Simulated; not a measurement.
# Sr2OsBr4, r2SCAN: a self-consistent calculation at fixed positions

Program: an electronic-structure code (development build), plane waves with its own PAW datasets. The cell is a known structure type with other elements put in, at an estimated volume. It was generated, and needn't be a real material.

## Input

Lengths are in Å, energies in eV and positions fractional. Keys for the starting density, mixing and convergence are left out.

```yaml
crystal:
  lattice:
    - [0.0, 4.81497562, 0.0]
    - [4.81497562, 0.0, 0.0]
    - [2.40748731, 2.40748731, -7.9384789]
  atoms:
    - { symbol: Sr, position: [0.14684, 0.14684, 0.70632] }
    - { symbol: Sr, position: [0.85316, 0.85316, 0.29368] }
    - { symbol: Os, position: [0.5, 0.5, 0.0] }
    - { symbol: Br, position: [0.5, 0.0, 0.0] }
    - { symbol: Br, position: [0.0, 0.5, 0.0] }
    - { symbol: Br, position: [0.3381, 0.3381, 0.3238] }
    - { symbol: Br, position: [0.6619, 0.6619, 0.6762] }
kpoints:
  mp_grid: { grid: [4, 4, 3], shift: [0.0, 0.0, 0.0] }
magnetization:
  spin_polarized: false
scf:
  occupations: { method: gaussian, width: 0.0129 }
  lower_state_search: "off"
hamiltonian:
  pseudopotentials: { kind: paw }
  xc: r2scan
basis:
  ecutwfc: 500
```

## Result

- Free energy: -29684.2992 eV per cell, -4240.6142 eV per atom (its zero depends on the PAW datasets)
- Energy extrapolated to zero smearing: -29684.2990 eV per cell
- Valence electrons: 64
- k-points at the start of the run: 17
- Spin: not polarised

Electrons near each atom are the smooth valence density's integral over a sphere (radii in Å: Sr 1.40, Os 1.40, Br 1.40). The spheres may overlap, only waves up to 11 Å⁻¹ are summed, and the values aren't ionic charges.

| Atom | Electrons |
|---|---|
| Sr 1 | 7.95 |
| Sr 2 | 7.95 |
| Os 3 | 15.31 |
| Br 4 | 6.49 |
| Br 5 | 6.49 |
| Br 6 | 6.20 |
| Br 7 | 6.20 |

Long-wave Fourier components of the smooth valence density, as its integral over the cell times exp(-iG·r), in electrons:

| h k l | d, Å | Re | Im |
|---|---|---|---|
| 0 0 1 | 7.939 | 16.9 | 0.00 |
| 0 1 1 | 4.608 | -9.51 | 0.00 |
| 1 0 1 | 4.608 | -9.51 | 0.00 |
| 0 1 0 | 4.608 | -9.51 | 0.00 |
| 1 0 0 | 4.608 | -9.51 | 0.00 |
| 0 0 2 | 3.969 | 4.85 | 0.00 |
| 0 1 2 | 3.562 | -13.4 | 0.00 |
| 1 0 2 | 3.562 | -13.4 | 0.00 |
| 0 1 -1 | 3.562 | -13.4 | 0.00 |
| 1 0 -1 | 3.562 | -13.4 | 0.00 |
| 1 1 1 | 3.405 | 20.7 | 0.00 |
| 1 -1 0 | 3.405 | 20.7 | 0.00 |
| 1 1 0 | 3.129 | -1.95 | 0.00 |
| 1 1 2 | 3.129 | -1.96 | 0.00 |

This state isn't known to be the ground state.
